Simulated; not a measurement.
# NSeOH3, r2SCAN: a self-consistent calculation at fixed positions

Program: an electronic-structure code (development build), plane waves with its own PAW datasets. The system is an isolated atom, molecule or cluster in a periodic box.

## Input

Lengths are in Å, energies in eV and positions fractional. Keys for the starting density, mixing and convergence are left out.

```yaml
crystal:
  lattice:
    - [12.782475, 0.0, 0.0]
    - [0.0, 14.691913, 0.0]
    - [0.0, 0.0, 13.20356]
  atoms:
    - { symbol: "N", position: [0.494732663, 0.426543698, 0.486100651] }
    - { symbol: Se, position: [0.524813962, 0.523451568, 0.57335004] }
    - { symbol: O, position: [0.493872713, 0.615701867, 0.480988213] }
    - { symbol: H, position: [0.559295192, 0.39405628, 0.468428637] }
    - { symbol: H, position: [0.440704808, 0.383428504, 0.519895918] }
    - { symbol: H, position: [0.551582474, 0.616571496, 0.42664996] }
kpoints:
  mp_grid: { grid: [1, 1, 1], shift: [0.0, 0.0, 0.0] }
magnetization:
  spin_polarized: false
scf:
  occupations: { method: fermi_dirac }
  lower_state_search: "off"
hamiltonian:
  pseudopotentials: { kind: paw }
  xc: r2scan
basis:
  ecutwfc: 500
```

## Result

- Free energy: -6477.8105 eV per cell, -1079.6351 eV per atom (its zero depends on the PAW datasets)
- Energy extrapolated to zero smearing: -6477.8105 eV per cell
- Valence electrons: 30
- k-points at the start of the run: 1
- Spin: not polarised

Electrons near each atom are the smooth valence density's integral over a sphere (radii in Å: N 1.02, Se 1.40, O 0.95, H 0.66). The spheres may overlap, only waves up to 11 Å⁻¹ are summed, and the values aren't ionic charges.

| Atom | Electrons |
|---|---|
| N 1 | 5.31 |
| Se 2 | 15.34 |
| O 3 | 5.75 |
| H 4 | 1.03 |
| H 5 | 0.92 |
| H 6 | 0.91 |

Long-wave Fourier components of the smooth valence density, as its integral over the cell times exp(-iG·r), in electrons:

| h k l | d, Å | Re | Im |
|---|---|---|---|
| 0 1 0 | 14.692 | -26.6 | 3.60 |
| 0 0 1 | 13.204 | -27.5 | 5.32 |
| 1 0 0 | 12.783 | -28.9 | 2.20 |
| 0 1 1 | 9.820 | 23.7 | -8.71 |
| 0 1 -1 | 9.820 | 24.8 | 2.22 |
| 1 1 0 | 9.643 | 25.2 | -5.69 |
| 1 -1 0 | 9.643 | 26.0 | 1.35 |
| 1 0 1 | 9.184 | 25.6 | -7.00 |
| 1 0 -1 | 9.184 | 27.5 | 3.19 |
| 1 1 1 | 7.787 | -21.6 | 10.2 |
| 1 1 -1 | 7.787 | -24.5 | -0.02 |
| 1 -1 1 | 7.787 | -23.3 | 4.09 |
| 1 -1 -1 | 7.787 | -24.2 | -6.70 |
| 0 2 0 | 7.346 | 18.2 | -5.46 |

This state isn't known to be the ground state.
